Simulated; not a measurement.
# Y, r2SCAN: a self-consistent calculation at fixed positions

Program: an electronic-structure code (development build), plane waves with its own PAW datasets. The cell is a known structure type with other elements put in, at an estimated volume. It was generated, and needn't be a real material.

## Input

Lengths are in Å, energies in eV and positions fractional. Keys for the starting density, mixing and convergence are left out.

```yaml
crystal:
  lattice:
    - [-1.886018, 1.886018, 1.886018]
    - [1.886018, -1.886018, 1.886018]
    - [1.886018, 1.886018, -1.886018]
  atoms:
    - { symbol: "Y", position: [0.0, 0.0, 0.0] }
kpoints:
  mp_grid: { grid: [7, 7, 7], shift: [0.5, 0.5, 0.5] }
magnetization:
  spin_polarized: false
scf:
  occupations: { method: fermi_dirac }
  lower_state_search: "off"
hamiltonian:
  pseudopotentials: { kind: paw }
  xc: r2scan
basis:
  ecutwfc: 500
```

## Result

- Free energy: -3859.4157 eV per cell, -3859.4157 eV per atom (its zero depends on the PAW datasets)
- Energy extrapolated to zero smearing: -3859.3845 eV per cell
- Valence electrons: 11
- k-points at the start of the run: 20
- Spin: not polarised

Electrons near each atom are the smooth valence density's integral over a sphere (radii in Å: Y 1.40). The spheres may overlap, only waves up to 11 Å⁻¹ are summed, and the values aren't ionic charges.

| Atom | Electrons |
|---|---|
| Y 1 | 9.01 |

Long-wave Fourier components of the smooth valence density, as its integral over the cell times exp(-iG·r), in electrons:

| h k l | d, Å | Re | Im |
|---|---|---|---|
| 1 0 0 | 2.667 | 4.49 | 0.00 |
| 0 0 1 | 2.667 | 4.49 | 0.00 |
| 0 1 0 | 2.667 | 4.49 | 0.00 |
| 0 1 -1 | 2.667 | 4.49 | 0.00 |
| 1 0 -1 | 2.667 | 4.49 | 0.00 |
| 1 -1 0 | 2.667 | 4.49 | 0.00 |
| 1 1 -1 | 1.886 | 2.63 | 0.00 |
| 1 -1 1 | 1.886 | 2.63 | 0.00 |
| 1 -1 -1 | 1.886 | 2.63 | 0.00 |
| 0 1 -2 | 1.540 | 1.37 | 0.00 |
| 0 2 -1 | 1.540 | 1.37 | 0.00 |
| 1 0 1 | 1.540 | 1.37 | 0.00 |
| 1 1 0 | 1.540 | 1.37 | 0.00 |
| 1 1 -2 | 1.540 | 1.37 | 0.00 |

This state isn't known to be the ground state.
